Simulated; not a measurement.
# CsHgTl3, PBE: a self-consistent calculation at fixed positions

Program: an electronic-structure code (development build), plane waves with its own PAW datasets. The cell is a known structure type with other elements put in, then strained and with its atoms displaced. It was generated, and needn't be a real material.

## Input

Lengths are in Å, energies in eV and positions fractional. Keys for the starting density, mixing and convergence are left out.

```yaml
crystal:
  lattice:
    - [5.636772, 0.150062, 0.093885]
    - [0.150062, 5.490544, 0.035822]
    - [0.093885, 0.035822, 5.913815]
  atoms:
    - { symbol: Cs, position: [0.99024, 0.990727, 0.013969] }
    - { symbol: Hg, position: [0.458853, 0.532923, 0.480472] }
    - { symbol: Tl, position: [0.003734, 0.525959, 0.497182] }
    - { symbol: Tl, position: [0.447274, 0.009876, 0.543807] }
    - { symbol: Tl, position: [0.495997, 0.557503, 0.940009] }
kpoints:
  mp_grid: { grid: [3, 4, 3], shift: [0.0, 0.0, 0.0] }
magnetization:
  spin_polarized: false
scf:
  occupations: { method: fermi_dirac }
  lower_state_search: "off"
hamiltonian:
  pseudopotentials: { kind: paw }
  xc: pbe
basis:
  ecutwfc: 420
```

## Result

- Free energy: -53815.6308 eV per cell, -10763.1262 eV per atom (its zero depends on the PAW datasets)
- Energy extrapolated to zero smearing: -53815.5910 eV per cell
- Valence electrons: 68
- k-points at the start of the run: 19
- Spin: not polarised

Electrons near each atom are the smooth valence density's integral over a sphere (radii in Å: Cs 1.40, Hg 1.40, Tl 1.40). The spheres may overlap, only waves up to 11 Å⁻¹ are summed, and the values aren't ionic charges.

| Atom | Electrons |
|---|---|
| Cs 1 | 6.69 |
| Hg 2 | 18.82 |
| Tl 3 | 11.32 |
| Tl 4 | 11.31 |
| Tl 5 | 11.27 |

Long-wave Fourier components of the smooth valence density, as its integral over the cell times exp(-iG·r), in electrons:

| h k l | d, Å | Re | Im |
|---|---|---|---|
| 0 0 1 | 5.911 | -22.1 | 3.99 |
| 1 0 0 | 5.628 | -20.5 | -7.98 |
| 0 1 0 | 5.484 | -20.4 | 8.64 |
| 1 0 1 | 4.143 | 10.7 | 2.62 |
| 0 1 1 | 4.043 | 11.4 | 0.15 |
| 1 1 0 | 4.038 | 10.9 | -2.34 |
| 1 0 -1 | 4.013 | 9.71 | 11.2 |
| 0 1 -1 | 3.998 | 12.4 | -1.76 |
| 1 -1 0 | 3.827 | 9.16 | 5.39 |
| 1 1 1 | 3.384 | 13.3 | -3.31 |
| 1 1 -1 | 3.287 | 9.63 | -0.86 |
| 1 -1 1 | 3.233 | 12.5 | -0.46 |
| 1 -1 -1 | 3.192 | 11.4 | 1.45 |
| 0 0 2 | 2.956 | 32.3 | 3.75 |

This state isn't known to be the ground state.
